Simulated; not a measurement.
# SiCaO4Li2, PBE: a self-consistent calculation at fixed positions

Program: an electronic-structure code (development build), plane waves with its own PAW datasets. The cell is strained, with displaced atoms. It was generated, and needn't be a real material.

## Input

Lengths are in Å, energies in eV and positions fractional. Keys for the starting density, mixing and convergence are left out.

```yaml
crystal:
  lattice:
    - [-2.486164, 2.576053, 3.158456]
    - [2.571346, -2.569277, 3.219467]
    - [2.419134, 2.502247, -3.153184]
  atoms:
    - { symbol: Si, position: [0.030013, 0.040628, 0.024966] }
    - { symbol: Ca, position: [0.464845, 0.480698, 0.954987] }
    - { symbol: O, position: [0.328514, 0.327522, 0.376959] }
    - { symbol: O, position: [0.668013, 0.057795, 0.995921] }
    - { symbol: O, position: [0.949515, 0.962547, 0.633866] }
    - { symbol: O, position: [0.018531, 0.680267, 0.999071] }
    - { symbol: Li, position: [0.720766, 0.235066, 0.470373] }
    - { symbol: Li, position: [0.253021, 0.749001, 0.486153] }
kpoints:
  mp_grid: { grid: [5, 5, 5], shift: [0.5, 0.5, 0.0] }
magnetization:
  spin_polarized: false
scf:
  occupations: { method: fermi_dirac }
  lower_state_search: "off"
hamiltonian:
  pseudopotentials: { kind: paw }
  xc: pbe
basis:
  ecutwfc: 420
```

## Result

- Free energy: -5141.8746 eV per cell, -642.7343 eV per atom (its zero depends on the PAW datasets)
- Energy extrapolated to zero smearing: -5141.8746 eV per cell
- Valence electrons: 44
- k-points at the start of the run: 63
- Spin: not polarised

Electrons near each atom are the smooth valence density's integral over a sphere (radii in Å: Si 1.40, Ca 1.40, O 0.95, Li 1.40). The spheres may overlap, only waves up to 11 Å⁻¹ are summed, and the values aren't ionic charges.

| Atom | Electrons |
|---|---|
| Si 1 | 8.21 |
| Ca 2 | 8.56 |
| O 3 | 6.02 |
| O 4 | 5.83 |
| O 5 | 5.90 |
| O 6 | 5.81 |
| Li 7 | 3.85 |
| Li 8 | 3.69 |

Long-wave Fourier components of the smooth valence density, as the integral over the cell of the density times exp(-iG·r), in electrons:

| h k l | d, Å | Re | Im |
|---|---|---|---|
| 0 1 0 | 3.981 | 0.40 | -1.77 |
| 1 0 0 | 3.977 | -0.27 | -0.84 |
| 0 1 -1 | 3.967 | 0.12 | 0.68 |
| 1 0 -1 | 3.879 | 0.70 | 1.11 |
| 1 -1 0 | 3.606 | 7.30 | -0.10 |
| 0 0 1 | 3.511 | 6.56 | 1.42 |
| 1 1 -1 | 3.188 | -0.75 | -0.04 |
| 1 -1 1 | 2.538 | -2.76 | 1.39 |
| 1 -1 -1 | 2.494 | -1.77 | -2.23 |
| 0 2 -1 | 2.409 | 7.02 | -13.6 |
| 1 1 0 | 2.385 | 7.28 | 14.3 |
| 2 0 -1 | 2.368 | 8.71 | -11.0 |
| 1 1 -2 | 2.337 | 7.25 | 10.9 |
| 1 -2 1 | 2.160 | -7.52 | 4.62 |

This state isn't known to be the ground state.
